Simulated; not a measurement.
# Se6Lu4, r2SCAN: a self-consistent calculation at fixed positions

Program: an electronic-structure code (development build), plane waves with its own PAW datasets. The cell is a known structure type with other elements put in, at an estimated volume. It was generated, and needn't be a real material.

## Input

Lengths are in Å, energies in eV and positions fractional. Keys for the starting density, mixing and convergence are left out.

```yaml
crystal:
  lattice:
    - [3.289457, -2.246436, -5.810654]
    - [-3.289457, 6.229782, 0.0]
    - [4.254454, 2.246436, 5.810654]
  atoms:
    - { symbol: Se, position: [0.5, 0.95, 0.75] }
    - { symbol: Se, position: [0.8, 0.55, 0.75] }
    - { symbol: Se, position: [0.2, 0.25, 0.75] }
    - { symbol: Se, position: [0.5, 0.05, 0.25] }
    - { symbol: Se, position: [0.2, 0.45, 0.25] }
    - { symbol: Se, position: [0.8, 0.75, 0.25] }
    - { symbol: Lu, position: [0.7, 0.35, 0.05] }
    - { symbol: Lu, position: [0.3, 0.15, 0.45] }
    - { symbol: Lu, position: [0.3, 0.65, 0.95] }
    - { symbol: Lu, position: [0.7, 0.85, 0.55] }
kpoints:
  mp_grid: { grid: [4, 3, 3], shift: [0.5, 0.5, 0.0] }
magnetization:
  spin_polarized: false
scf:
  occupations: { method: methfessel_paxton, width: 0.1494 }
  lower_state_search: "off"
hamiltonian:
  pseudopotentials: { kind: paw }
  xc: r2scan
basis:
  ecutwfc: 500
```

## Result

- Free energy: -91864.2082 eV per cell, -9186.4208 eV per atom (its zero depends on the PAW datasets)
- Energy extrapolated to zero smearing: -91864.2082 eV per cell
- Valence electrons: 196
- k-points at the start of the run: 18
- Spin: not polarised

Electrons near each atom are the smooth valence density's integral over a sphere (radii in Å: Se 1.40, Lu 1.40). The spheres may overlap, only waves up to 11 Å⁻¹ are summed, and the values aren't ionic charges.

| Atom | Electrons |
|---|---|
| Se 1 | 15.20 |
| Se 2 | 15.20 |
| Se 3 | 15.20 |
| Se 4 | 15.20 |
| Se 5 | 15.20 |
| Se 6 | 15.20 |
| Lu 7 | 22.74 |
| Lu 8 | 22.74 |
| Lu 9 | 22.74 |
| Lu 10 | 22.74 |

Long-wave Fourier components of the smooth valence density, as the integral over the cell of the density times exp(-iG·r), in electrons:

| h k l | d, Å | Re | Im |
|---|---|---|---|
| 0 1 -1 | 5.138 | -36.9 | 0.00 |
| 1 0 0 | 5.138 | -36.9 | 0.00 |
| 1 -1 -1 | 5.138 | -36.9 | 0.00 |
| 1 -1 1 | 3.755 | -52.2 | 0.00 |
| 0 1 1 | 3.755 | -52.2 | 0.00 |
| 1 0 -2 | 3.755 | -52.2 | 0.00 |
| 1 1 -1 | 3.522 | 40.0 | 0.00 |
| 1 -2 0 | 3.522 | 40.0 | 0.00 |
| 2 -1 -1 | 3.522 | 40.0 | 0.00 |
| 0 0 2 | 3.177 | -10.8 | 0.00 |
| 1 -2 1 | 3.081 | -55.6 | 0.00 |
| 1 1 0 | 3.081 | -55.6 | 0.00 |
| 1 1 -2 | 3.081 | 55.6 | 0.00 |
| 1 -2 -1 | 3.081 | 55.6 | 0.00 |

This state isn't known to be the ground state.
